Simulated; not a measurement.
# Ce2Pd6B2, PBE: a self-consistent calculation at fixed positions

Program: an electronic-structure code (development build), plane waves with its own PAW datasets. The cell matches entry 1511029 of the Crystallography Open Database, at 1.018 times its volume per atom.

## Input

Lengths are in Å, energies in eV and positions fractional. Keys for the starting density, mixing and convergence are left out.

```yaml
crystal:
  lattice:
    - [4.22976745, 0.0, 4.22976745]
    - [0.0, 4.22976745, 0.0]
    - [4.22976745, 0.0, -4.22976745]
  atoms:
    - { symbol: Ce, position: [0.0, 0.0, 0.0] }
    - { symbol: Ce, position: [0.5, 0.0, 0.5] }
    - { symbol: Pd, position: [0.25, 0.5, 0.75] }
    - { symbol: Pd, position: [0.75, 0.5, 0.25] }
    - { symbol: Pd, position: [0.0, 0.0, 0.5] }
    - { symbol: Pd, position: [0.5, 0.0, 0.0] }
    - { symbol: Pd, position: [0.25, 0.5, 0.25] }
    - { symbol: Pd, position: [0.75, 0.5, 0.75] }
    - { symbol: B, position: [0.0, 0.5, 0.5] }
    - { symbol: B, position: [0.5, 0.5, 0.0] }
kpoints:
  mp_grid: { grid: [3, 4, 3], shift: [0.0, 0.5, 0.0] }
magnetization:
  spin_polarized: true
scf:
  occupations: { method: fermi_dirac }
hamiltonian:
  pseudopotentials: { kind: paw }
  xc: pbe
basis:
  ecutwfc: 420
```

## Result

- Free energy: -55304.4696 eV per cell, -5530.4470 eV per atom (its zero depends on the PAW datasets)
- Energy extrapolated to zero smearing: -55304.2170 eV per cell
- Valence electrons: 138
- k-points at the start of the run: 6
- Spin: collinear
- Total spin moment of the cell: about 1.4 μB

Electrons near each atom are the smooth valence density's integral over a sphere (radii in Å: Ce 1.40, Pd 1.40, B 1.15). The spheres may overlap, only waves up to 11 Å⁻¹ are summed, and the values aren't ionic charges. The spin moments are the program's own, from other spheres that don't overlap.

| Atom | Electrons | Spin moment, μB |
|---|---|---|
| Ce 1 | 9.45 | 0.69 |
| Ce 2 | 9.45 | 0.69 |
| Pd 3 | 17.62 | -0.01 |
| Pd 4 | 17.62 | -0.01 |
| Pd 5 | 17.62 | 0.00 |
| Pd 6 | 17.62 | 0.00 |
| Pd 7 | 17.62 | -0.01 |
| Pd 8 | 17.62 | -0.01 |
| B 9 | 3.26 | -0.01 |
| B 10 | 3.26 | -0.01 |

Long-wave Fourier components of the smooth valence density, as its integral over the cell times exp(-iG·r), in electrons:

| h k l | d, Å | Re | Im |
|---|---|---|---|
| 0 1 0 | 4.230 | -18.4 | 0.00 |
| 1 0 1 | 4.230 | -18.4 | 0.00 |
| 1 0 -1 | 4.230 | -18.4 | 0.00 |
| 0 0 2 | 2.991 | -11.5 | 0.00 |
| 1 1 1 | 2.991 | -11.5 | 0.00 |
| 1 1 -1 | 2.991 | -11.5 | 0.00 |
| 1 -1 1 | 2.991 | -11.5 | 0.00 |
| 1 -1 -1 | 2.991 | -11.5 | 0.00 |
| 2 0 0 | 2.991 | -11.5 | 0.00 |
| 0 1 2 | 2.442 | 61.6 | 0.00 |
| 0 1 -2 | 2.442 | 61.6 | 0.00 |
| 2 1 0 | 2.442 | 61.6 | 0.00 |
| 2 -1 0 | 2.442 | 61.6 | 0.00 |
| 0 2 0 | 2.115 | 52.9 | 0.00 |

This state isn't known to be the ground state. An open f shell has many self-consistent states, and a run often ends in a higher one.
